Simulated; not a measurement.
# BC2NCa2Mg4As4, PBE: a self-consistent calculation at fixed positions

Program: an electronic-structure code (development build), plane waves with its own PAW datasets. The cell is a stack of two films. It was generated, and needn't be a real material.

## Input

Lengths are in Å, energies in eV and positions fractional. Keys for the starting density, mixing and convergence are left out.

```yaml
crystal:
  lattice:
    - [3.95492, -0.008679, -0.011534]
    - [1.959864, 3.878703, -0.015134]
    - [-0.051413, -0.042598, 17.742699]
  atoms:
    - { symbol: B, position: [0.738444, 0.823342, 0.051305] }
    - { symbol: C, position: [0.111061, 0.527003, 0.074492] }
    - { symbol: C, position: [0.423808, 0.439557, 0.012277] }
    - { symbol: "N", position: [0.838496, 0.140567, 0.027222] }
    - { symbol: Ca, position: [0.107, 0.037138, 0.166624] }
    - { symbol: Ca, position: [0.097477, 0.028967, 0.594798] }
    - { symbol: Mg, position: [0.428532, 0.371991, 0.438431] }
    - { symbol: Mg, position: [0.422629, 0.363093, 0.872603] }
    - { symbol: Mg, position: [0.780222, 0.69736, 0.320787] }
    - { symbol: Mg, position: [0.761531, 0.704711, 0.753904] }
    - { symbol: As, position: [0.456432, 0.396742, 0.275904] }
    - { symbol: As, position: [0.434114, 0.364004, 0.699221] }
    - { symbol: As, position: [0.75704, 0.717468, 0.485363] }
    - { symbol: As, position: [0.801478, 0.678162, 0.921415] }
kpoints:
  mp_grid: { grid: [5, 5, 1], shift: [0.0, 0.5, 0.5] }
magnetization:
  spin_polarized: false
scf:
  occupations: { method: fermi_dirac }
  lower_state_search: "off"
hamiltonian:
  pseudopotentials: { kind: paw }
  xc: pbe
basis:
  ecutwfc: 420
```

## Result

- Free energy: -31794.5667 eV per cell, -2271.0405 eV per atom (its zero depends on the PAW datasets)
- Energy extrapolated to zero smearing: -31794.5056 eV per cell
- Valence electrons: 136
- k-points at the start of the run: 13
- Spin: not polarised

Electrons near each atom are the smooth valence density's integral over a sphere (radii in Å: B 1.15, C 1.06, N 1.02, Ca 1.40, Mg 1.40, As 1.40). The spheres may overlap, only waves up to 11 Å⁻¹ are summed, and the values aren't ionic charges.

| Atom | Electrons |
|---|---|
| B 1 | 3.13 |
| C 2 | 3.92 |
| C 3 | 3.70 |
| N 4 | 4.77 |
| Ca 5 | 8.41 |
| Ca 6 | 8.42 |
| Mg 7 | 9.06 |
| Mg 8 | 9.10 |
| Mg 9 | 9.14 |
| Mg 10 | 9.00 |
| As 11 | 14.26 |
| As 12 | 14.19 |
| As 13 | 14.23 |
| As 14 | 14.05 |

Long-wave Fourier components of the smooth valence density, as its integral over the cell times exp(-iG·r), in electrons:

| h k l | d, Å | Re | Im |
|---|---|---|---|
| 0 0 1 | 17.742 | -3.12 | 2.58 |
| 0 0 2 | 8.871 | -0.55 | 11.2 |
| 0 0 3 | 5.914 | 6.25 | 4.48 |
| 0 0 4 | 4.436 | 15.5 | 11.8 |
| 0 1 0 | 3.883 | -28.9 | 4.56 |
| 0 1 -1 | 3.797 | 2.01 | 0.67 |
| 0 1 1 | 3.789 | -1.44 | -4.95 |
| 0 1 -2 | 3.563 | 19.6 | 35.6 |
| 0 1 2 | 3.551 | -4.16 | -11.2 |
| 0 0 5 | 3.549 | -33.5 | -7.67 |
| 1 0 0 | 3.534 | -16.6 | 16.4 |
| 1 1 0 | 3.515 | -12.2 | 23.8 |
| 1 0 -1 | 3.468 | 11.7 | 3.26 |
| 1 0 1 | 3.464 | 4.83 | -2.51 |

This state isn't known to be the ground state.
